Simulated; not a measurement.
# Tl2Na2, a composed functional: a self-consistent calculation at fixed positions

Program: an electronic-structure code (development build), plane waves with its own PAW datasets. The cell is strained, with displaced atoms. It was generated, and needn't be a real material.

## Input

Lengths are in Å, energies in eV and positions fractional. Keys for the starting density, mixing and convergence are left out.

```yaml
crystal:
  lattice:
    - [-0.005012, 3.80395, 3.792408]
    - [3.809911, 0.027906, 3.75949]
    - [3.837151, 3.798272, 0.000666]
  atoms:
    - { symbol: Tl, position: [0.490915, 0.522125, 0.494038] }
    - { symbol: Tl, position: [0.753813, 0.76777, 0.733669] }
    - { symbol: Na, position: [0.015286, 0.998326, 0.978665] }
    - { symbol: Na, position: [0.255659, 0.247104, 0.237396] }
kpoints:
  mp_grid: { grid: [4, 4, 4], shift: [0.0, 0.5, 0.5] }
magnetization:
  spin_polarized: false
scf:
  occupations: { method: fermi_dirac, width: 0.0632 }
  lower_state_search: "off"
hamiltonian:
  pseudopotentials: { kind: paw }
  xc: { exchange: { pbe: 0.51, slater: 0.49 }, correlation: pbe }
basis:
  ecutwfc: 420
```

## Result

- Free energy: -25445.3654 eV per cell, -6361.3414 eV per atom (its zero depends on the PAW datasets)
- Energy extrapolated to zero smearing: -25445.3571 eV per cell
- Valence electrons: 44
- k-points at the start of the run: 32
- Spin: not polarised

Electrons near each atom are the smooth valence density's integral over a sphere (radii in Å: Tl 1.40, Na 1.40). The spheres may overlap, only waves up to 11 Å⁻¹ are summed, and the values aren't ionic charges.

| Atom | Electrons |
|---|---|
| Tl 1 | 11.26 |
| Tl 2 | 11.26 |
| Na 3 | 8.27 |
| Na 4 | 8.27 |

Long-wave Fourier components of the smooth valence density, as its integral over the cell times exp(-iG·r), in electrons:

| h k l | d, Å | Re | Im |
|---|---|---|---|
| 1 0 0 | 4.400 | -2.00 | 0.68 |
| 1 1 1 | 4.392 | -2.71 | -1.15 |
| 0 0 1 | 4.391 | -2.37 | 2.57 |
| 0 1 0 | 4.349 | -0.62 | 3.23 |
| 0 1 1 | 3.826 | -0.09 | -0.45 |
| 1 0 1 | 3.787 | -0.01 | 0.10 |
| 1 1 0 | 3.775 | 0.02 | -0.04 |
| 1 1 2 | 2.699 | 24.6 | 2.42 |
| 1 0 -1 | 2.699 | 24.5 | -2.81 |
| 2 1 1 | 2.686 | 24.6 | -0.40 |
| 1 -1 0 | 2.684 | 24.4 | 0.68 |
| 1 2 1 | 2.676 | 24.4 | -1.08 |
| 0 1 -1 | 2.662 | 24.1 | -3.46 |
| 0 1 2 | 2.309 | 0.22 | 2.87 |

This state isn't known to be the ground state.
